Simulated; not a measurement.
# Fe2Cl6, a composed functional: a self-consistent calculation at fixed positions

Program: an electronic-structure code (development build), plane waves with its own PAW datasets. The cell is a known structure type with other elements put in, at an estimated volume. It was generated, and needn't be a real material.

## Input

Lengths are in Å, energies in eV and positions fractional. Keys for the starting density, mixing and convergence are left out.

```yaml
crystal:
  lattice:
    - [6.455262, 0.0, 0.0]
    - [-3.227631, 1.863475, 5.615302]
    - [3.227631, -5.590425, 0.0]
  atoms:
    - { symbol: Fe, position: [0.0, 0.0, 0.0], spin: 4.0 }
    - { symbol: Fe, position: [0.5, 0.5, 0.5], spin: 4.0 }
    - { symbol: Cl, position: [0.144, 0.25, 0.75] }
    - { symbol: Cl, position: [0.75, 0.25, 0.356] }
    - { symbol: Cl, position: [0.356, 0.25, 0.144] }
    - { symbol: Cl, position: [0.856, 0.75, 0.25] }
    - { symbol: Cl, position: [0.25, 0.75, 0.644] }
    - { symbol: Cl, position: [0.644, 0.75, 0.856] }
kpoints:
  mp_grid: { grid: [4, 3, 4], shift: [0.0, 0.0, 0.0] }
magnetization:
  spin_polarized: true
scf:
  occupations: { method: gaussian, width: 0.0997 }
hamiltonian:
  pseudopotentials: { kind: paw }
  xc: { exchange: rpbe, correlation: lda }
basis:
  ecutwfc: 420
```

## Result

- Free energy: -15640.9008 eV per cell, -1955.1126 eV per atom (its zero depends on the PAW datasets)
- Energy extrapolated to zero smearing: -15640.9008 eV per cell
- Valence electrons: 74
- k-points at the start of the run: 26 (the crystal's symmetry wasn't imposed)
- Spin: collinear
- Total spin moment of the cell: about 0.0 μB

Electrons near each atom are the smooth valence density's integral over a sphere (radii in Å: Fe 1.40, Cl 1.28). The spheres may overlap, only waves up to 11 Å⁻¹ are summed, and the values aren't ionic charges. The spin moments are the program's own, from other spheres that don't overlap.

| Atom | Electrons | Spin moment, μB |
|---|---|---|
| Fe 1 | 15.04 | -3.67 |
| Fe 2 | 15.04 | 3.67 |
| Cl 3 | 6.23 | 0.00 |
| Cl 4 | 6.23 | 0.00 |
| Cl 5 | 6.23 | 0.00 |
| Cl 6 | 6.23 | 0.00 |
| Cl 7 | 6.23 | 0.00 |
| Cl 8 | 6.23 | 0.00 |

Long-wave Fourier components of the smooth valence density, as its integral over the cell times exp(-iG·r), in electrons:

| h k l | d, Å | Re | Im |
|---|---|---|---|
| 0 1 -1 | 4.658 | 32.6 | 0.00 |
| 1 0 1 | 4.658 | 32.6 | 0.00 |
| 1 -1 0 | 4.658 | 32.6 | 0.00 |
| 0 1 1 | 3.364 | 18.9 | 0.00 |
| 1 -2 1 | 3.364 | 18.9 | 0.00 |
| 1 1 0 | 3.364 | 18.9 | 0.00 |
| 1 0 -1 | 3.228 | 12.9 | 0.00 |
| 1 -1 2 | 3.228 | 12.9 | 0.00 |
| 2 -1 1 | 3.228 | 12.9 | 0.00 |
| 0 2 0 | 2.808 | 2.53 | 0.00 |
| 1 0 2 | 2.798 | -13.9 | 0.00 |
| 1 1 -1 | 2.798 | -13.9 | 0.00 |
| 1 -2 2 | 2.798 | 13.9 | 0.00 |
| 1 -1 -1 | 2.798 | 13.9 | 0.00 |

This state isn't known to be the ground state.
